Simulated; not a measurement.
# Ga2B2H8, r2SCAN: a self-consistent calculation at fixed positions

Program: an electronic-structure code (development build), plane waves with its own PAW datasets. The cell is a known structure type with other elements put in, then strained and with its atoms displaced. It was generated, and needn't be a real material.

## Input

Lengths are in Å, energies in eV and positions fractional. Keys for the starting density, mixing and convergence are left out.

```yaml
crystal:
  lattice:
    - [2.223225, 3.977572, -0.038131]
    - [-2.315305, 4.030734, -0.023139]
    - [-0.024405, -0.057583, 7.643016]
  atoms:
    - { symbol: Ga, position: [0.31744, 0.364431, 0.980103] }
    - { symbol: Ga, position: [0.674772, 0.650633, 0.495735] }
    - { symbol: B, position: [0.336578, 0.362275, 0.586872] }
    - { symbol: B, position: [0.643688, 0.695618, 0.077394] }
    - { symbol: H, position: [0.299204, 0.35888, 0.427883] }
    - { symbol: H, position: [0.669582, 0.669997, 0.914437] }
    - { symbol: H, position: [0.197192, 0.194703, 0.634023] }
    - { symbol: H, position: [0.81898, 0.393764, 0.131198] }
    - { symbol: H, position: [0.602812, 0.181998, 0.620248] }
    - { symbol: H, position: [0.794509, 0.79355, 0.126922] }
    - { symbol: H, position: [0.219868, 0.616546, 0.639749] }
    - { symbol: H, position: [0.449224, 0.767467, 0.130894] }
kpoints:
  mp_grid: { grid: [5, 5, 3], shift: [0.0, 0.0, 0.0] }
magnetization:
  spin_polarized: false
scf:
  occupations: { method: fermi_dirac, width: 0.0269 }
  lower_state_search: "off"
hamiltonian:
  pseudopotentials: { kind: paw }
  xc: r2scan
basis:
  ecutwfc: 500
```

## Result

- Free energy: -8016.5814 eV per cell, -668.0485 eV per atom (its zero depends on the PAW datasets)
- Energy extrapolated to zero smearing: -8016.5814 eV per cell
- Valence electrons: 40
- k-points at the start of the run: 38
- Spin: not polarised

Electrons near each atom are the smooth valence density's integral over a sphere (radii in Å: Ga 1.40, B 1.15, H 0.66). The spheres may overlap, only waves up to 11 Å⁻¹ are summed, and the values aren't ionic charges.

| Atom | Electrons |
|---|---|
| Ga 1 | 11.48 |
| Ga 2 | 11.50 |
| B 3 | 3.83 |
| B 4 | 4.09 |
| H 5 | 0.77 |
| H 6 | 0.75 |
| H 7 | 0.73 |
| H 8 | 0.73 |
| H 9 | 0.87 |
| H 10 | 0.90 |
| H 11 | 0.88 |
| H 12 | 1.10 |

Long-wave Fourier components of the smooth valence density, as its integral over the cell times exp(-iG·r), in electrons:

| h k l | d, Å | Re | Im |
|---|---|---|---|
| 0 0 1 | 7.642 | 0.02 | 1.37 |
| 1 1 0 | 4.003 | -12.0 | 0.18 |
| 0 1 0 | 3.988 | -16.0 | 1.21 |
| 1 0 0 | 3.909 | -12.2 | -0.21 |
| 0 0 2 | 3.821 | 22.4 | -3.81 |
| 1 1 -1 | 3.568 | 3.79 | 12.1 |
| 0 1 -1 | 3.538 | -3.83 | -9.18 |
| 0 1 1 | 3.533 | 3.17 | -10.7 |
| 1 1 1 | 3.524 | -3.99 | 12.0 |
| 1 0 -1 | 3.499 | -3.66 | -11.7 |
| 1 0 1 | 3.461 | 4.04 | -12.5 |
| 1 1 -2 | 2.785 | -6.94 | 0.51 |
| 0 1 -2 | 2.761 | -12.9 | 1.79 |
| 0 1 2 | 2.757 | -10.1 | -0.13 |

This state isn't known to be the ground state.
